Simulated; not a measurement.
# KBiS2, r2SCAN: a self-consistent calculation at fixed positions

Program: an electronic-structure code (development build), plane waves with its own PAW datasets. The cell is a crystal's, with a point defect. It was generated, and needn't be a real material.

## Input

Lengths are in Å, energies in eV and positions fractional. Keys for the starting density, mixing and convergence are left out.

```yaml
crystal:
  lattice:
    - [2.12572, 3.667295, 0.040394]
    - [-2.120537, 3.664303, 0.024622]
    - [0.026401, -2.37692, 7.61537]
  atoms:
    - { symbol: K, position: [0.989991, 0.070752, 0.03268] }
    - { symbol: Bi, position: [0.462673, 0.503762, 0.489104] }
    - { symbol: S, position: [0.785557, 0.712974, 0.229469] }
    - { symbol: S, position: [0.275487, 0.242787, 0.732616] }
kpoints:
  mp_grid: { grid: [5, 5, 3], shift: [0.0, 0.0, 0.0] }
magnetization:
  spin_polarized: false
scf:
  occupations: { method: tetrahedron }
  lower_state_search: "off"
hamiltonian:
  pseudopotentials: { kind: paw }
  xc: r2scan
basis:
  ecutwfc: 500
```

## Result

- Free energy: -15767.6198 eV per cell, -3941.9049 eV per atom (its zero depends on the PAW datasets)
- Valence electrons: 36
- k-points at the start of the run: 38
- Spin: not polarised

Electrons near each atom are the smooth valence density's integral over a sphere (radii in Å: K 1.40, Bi 1.40, S 1.32). The spheres may overlap, only waves up to 11 Å⁻¹ are summed, and the values aren't ionic charges.

| Atom | Electrons |
|---|---|
| K 1 | 7.93 |
| Bi 2 | 12.44 |
| S 3 | 5.22 |
| S 4 | 5.12 |

Long-wave Fourier components of the smooth valence density, as the integral over the cell of the density times exp(-iG·r), in electrons:

| h k l | d, Å | Re | Im |
|---|---|---|---|
| 0 0 1 | 7.636 | -5.23 | -2.53 |
| 0 0 2 | 3.818 | 7.82 | -2.87 |
| 1 0 0 | 3.639 | -2.92 | -1.73 |
| 0 1 0 | 3.627 | -4.61 | -2.37 |
| 1 1 -1 | 3.609 | -3.01 | -2.39 |
| 1 1 0 | 3.509 | 7.48 | 0.11 |
| 0 1 -1 | 3.494 | 7.89 | -2.31 |
| 1 0 -1 | 3.485 | 8.08 | 5.03 |
| 1 0 1 | 3.115 | 18.5 | 1.26 |
| 0 1 1 | 3.095 | 17.5 | -1.31 |
| 1 1 -2 | 3.063 | 18.3 | -0.88 |
| 1 1 1 | 2.887 | -3.47 | -4.75 |
| 0 1 -2 | 2.862 | -2.11 | 0.96 |
| 1 0 -2 | 2.846 | -3.26 | 1.54 |

This state isn't known to be the ground state.
